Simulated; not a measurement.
# Sn4S4, r2SCAN: a self-consistent calculation at fixed positions

Program: an electronic-structure code (development build), plane waves with its own PAW datasets. The cell matches entry 9008785 of the Crystallography Open Database, at 0.963 times its volume per atom.

## Input

Lengths are in Å, energies in eV and positions fractional. Keys for the starting density, mixing and convergence are left out.

```yaml
crystal:
  lattice:
    - [4.2753582, 0.0, 0.0]
    - [0.0, 11.03891562, 0.0]
    - [0.0, 0.0, 3.92977497]
  atoms:
    - { symbol: Sn, position: [0.115, 0.118, 0.25] }
    - { symbol: Sn, position: [0.885, 0.882, 0.75] }
    - { symbol: Sn, position: [0.615, 0.382, 0.75] }
    - { symbol: Sn, position: [0.385, 0.618, 0.25] }
    - { symbol: S, position: [0.478, 0.85, 0.25] }
    - { symbol: S, position: [0.522, 0.15, 0.75] }
    - { symbol: S, position: [0.978, 0.65, 0.75] }
    - { symbol: S, position: [0.022, 0.35, 0.25] }
kpoints:
  mp_grid: { grid: [4, 2, 5], shift: [0.0, 0.5, 0.0] }
magnetization:
  spin_polarized: false
scf:
  occupations: { method: cold, width: 0.1699 }
  lower_state_search: "off"
hamiltonian:
  pseudopotentials: { kind: paw }
  xc: r2scan
basis:
  ecutwfc: 500
```

## Result

- Free energy: -27781.5953 eV per cell, -3472.6994 eV per atom (its zero depends on the PAW datasets)
- Energy extrapolated to zero smearing: -27781.5953 eV per cell
- Valence electrons: 80
- k-points at the start of the run: 9
- Spin: not polarised

Electrons near each atom are the smooth valence density's integral over a sphere (radii in Å: Sn 1.40, S 1.32). The spheres may overlap, only waves up to 11 Å⁻¹ are summed, and the values aren't ionic charges.

| Atom | Electrons |
|---|---|
| Sn 1 | 12.11 |
| Sn 2 | 12.11 |
| Sn 3 | 12.11 |
| Sn 4 | 12.11 |
| S 5 | 5.35 |
| S 6 | 5.35 |
| S 7 | 5.35 |
| S 8 | 5.35 |

Long-wave Fourier components of the smooth valence density, as its integral over the cell times exp(-iG·r), in electrons:

| h k l | d, Å | Re | Im |
|---|---|---|---|
| 0 2 0 | 5.519 | -1.65 | 0.00 |
| 1 1 0 | 3.987 | 13.2 | 0.00 |
| 1 -1 0 | 3.987 | 13.2 | 0.00 |
| 1 2 0 | 3.380 | -21.7 | 0.00 |
| 1 -2 0 | 3.380 | 21.7 | 0.00 |
| 0 2 1 | 3.201 | -22.9 | 0.00 |
| 0 2 -1 | 3.201 | 22.9 | 0.00 |
| 1 0 1 | 2.893 | -22.0 | 0.00 |
| 1 0 -1 | 2.893 | 22.0 | 0.00 |
| 1 1 1 | 2.799 | -23.0 | 0.00 |
| 1 1 -1 | 2.799 | 23.0 | 0.00 |
| 1 -1 1 | 2.799 | 23.0 | 0.00 |
| 1 -1 -1 | 2.799 | -23.0 | 0.00 |
| 1 3 0 | 2.789 | -4.92 | 0.00 |

This state isn't known to be the ground state.
